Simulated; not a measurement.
# TmB2Co3, r2SCAN: a self-consistent calculation at fixed positions

Program: an electronic-structure code (development build), plane waves with its own PAW datasets. The cell is strained, with displaced atoms. It was generated, and needn't be a real material.

## Input

Lengths are in Å, energies in eV and positions fractional. Keys for the starting density, mixing and convergence are left out.

```yaml
crystal:
  lattice:
    - [2.569946, 4.464286, -0.097136]
    - [-2.472061, 4.407773, -0.13114]
    - [0.020569, -0.079721, 3.079587]
  atoms:
    - { symbol: Tm, position: [0.927912, 0.078578, 0.027095], spin: 2.0 }
    - { symbol: B, position: [0.281608, 0.342347, 0.038279], spin: 0.0 }
    - { symbol: B, position: [0.68038, 0.660328, 0.99457], spin: 0.0 }
    - { symbol: Co, position: [0.499418, 0.487981, 0.518564], spin: -3.0 }
    - { symbol: Co, position: [0.506049, 0.98423, 0.491685], spin: 3.0 }
    - { symbol: Co, position: [0.988875, 0.500724, 0.388294], spin: -3.0 }
kpoints:
  mp_grid: { grid: [4, 4, 6], shift: [0.0, 0.5, 0.0] }
magnetization:
  spin_polarized: true
scf:
  occupations: { method: fermi_dirac }
hamiltonian:
  pseudopotentials: { kind: paw }
  xc: r2scan
basis:
  ecutwfc: 500
```

## Result

- Free energy: -28630.8939 eV per cell, -4771.8156 eV per atom (its zero depends on the PAW datasets)
- Energy extrapolated to zero smearing: -28630.8350 eV per cell
- Valence electrons: 80
- k-points at the start of the run: 48
- Spin: collinear
- Total spin moment of the cell: about 1.9 μB

Electrons near each atom are the smooth valence density's integral over a sphere (radii in Å: Tm 1.40, B 1.15, Co 1.39). The spheres may overlap, only waves up to 11 Å⁻¹ are summed, and the values aren't ionic charges. The spin moments are the program's own, from other spheres that don't overlap.

| Atom | Electrons | Spin moment, μB |
|---|---|---|
| Tm 1 | 21.05 | 1.81 |
| B 2 | 3.28 | 0.00 |
| B 3 | 3.18 | -0.01 |
| Co 4 | 17.13 | -0.71 |
| Co 5 | 17.18 | 0.78 |
| Co 6 | 17.80 | 0.02 |

Long-wave Fourier components of the smooth valence density, as the integral over the cell of the density times exp(-iG·r), in electrons:

| h k l | d, Å | Re | Im |
|---|---|---|---|
| 1 1 0 | 4.431 | 1.45 | -1.77 |
| 1 0 0 | 4.425 | 0.88 | 9.65 |
| 0 1 0 | 4.339 | -0.48 | -8.46 |
| 0 0 1 | 3.076 | -16.7 | -10.6 |
| 1 1 -1 | 2.591 | 22.1 | -7.72 |
| 2 1 0 | 2.574 | 3.29 | 3.90 |
| 0 1 -1 | 2.555 | 21.0 | -10.4 |
| 1 0 -1 | 2.542 | 24.7 | 15.3 |
| 1 2 0 | 2.524 | 2.76 | -9.80 |
| 1 -1 0 | 2.520 | -1.38 | 11.5 |
| 1 0 1 | 2.510 | 27.1 | -5.32 |
| 1 1 1 | 2.468 | 20.5 | 6.73 |
| 0 1 1 | 2.466 | 18.3 | -3.12 |
| 2 2 0 | 2.215 | 43.1 | 3.19 |

A later search on this cell and these settings reached a state 2.5 meV per atom lower, so the state above isn't the ground state. An open f shell has many self-consistent states, and a run often ends in a higher one.
